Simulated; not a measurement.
# S4Ge, LDA: a self-consistent calculation at fixed positions

Program: an electronic-structure code (development build), plane waves with its own PAW datasets. The system is an isolated atom, molecule or cluster in a periodic box.

## Input

Lengths are in Å, energies in eV and positions fractional. Keys for the starting density, mixing and convergence are left out.

```yaml
crystal:
  lattice:
    - [13.165346, 0.0, 0.0]
    - [0.0, 13.165346, 0.0]
    - [0.0, 0.0, 13.165346]
  atoms:
    - { symbol: S, position: [0.405704678, 0.405704678, 0.592677863] }
    - { symbol: S, position: [0.405704678, 0.594295322, 0.407322137] }
    - { symbol: Ge, position: [0.5, 0.5, 0.5] }
    - { symbol: S, position: [0.594295322, 0.405704678, 0.407322137] }
    - { symbol: S, position: [0.594295322, 0.594295322, 0.592677863] }
kpoints:
  mp_grid: { grid: [1, 1, 1], shift: [0.0, 0.0, 0.0] }
magnetization:
  spin_polarized: false
scf:
  occupations: { method: fermi_dirac }
  lower_state_search: "off"
hamiltonian:
  pseudopotentials: { kind: paw }
  xc: lda
basis:
  ecutwfc: 420
```

## Result

- Free energy: -7687.8562 eV per cell, -1537.5712 eV per atom (its zero depends on the PAW datasets)
- Energy extrapolated to zero smearing: -7687.6454 eV per cell
- Valence electrons: 38
- k-points at the start of the run: 1
- Spin: not polarised

Electrons near each atom are the smooth valence density's integral over a sphere (radii in Å: S 1.32, Ge 1.40). The spheres may overlap, only waves up to 11 Å⁻¹ are summed, and the values aren't ionic charges.

| Atom | Electrons |
|---|---|
| S 1 | 5.07 |
| S 2 | 5.07 |
| Ge 3 | 13.82 |
| S 4 | 5.07 |
| S 5 | 5.07 |

Long-wave Fourier components of the smooth valence density, as its integral over the cell times exp(-iG·r), in electrons:

| h k l | d, Å | Re | Im |
|---|---|---|---|
| 0 0 1 | 13.165 | -32.8 | 0.00 |
| 0 1 0 | 13.165 | -32.6 | 0.00 |
| 1 0 0 | 13.165 | -32.6 | 0.00 |
| 0 1 1 | 9.309 | 28.4 | 0.00 |
| 0 1 -1 | 9.309 | 28.4 | 0.00 |
| 1 0 1 | 9.309 | 28.4 | 0.00 |
| 1 0 -1 | 9.309 | 28.4 | 0.00 |
| 1 1 0 | 9.309 | 28.3 | 0.00 |
| 1 -1 0 | 9.309 | 28.3 | 0.00 |
| 1 1 1 | 7.601 | -25.0 | -3.56 |
| 1 1 -1 | 7.601 | -25.0 | 3.56 |
| 1 -1 1 | 7.601 | -25.0 | 3.56 |
| 1 -1 -1 | 7.601 | -25.0 | -3.56 |
| 0 0 2 | 6.583 | 20.6 | 0.00 |

This state isn't known to be the ground state.
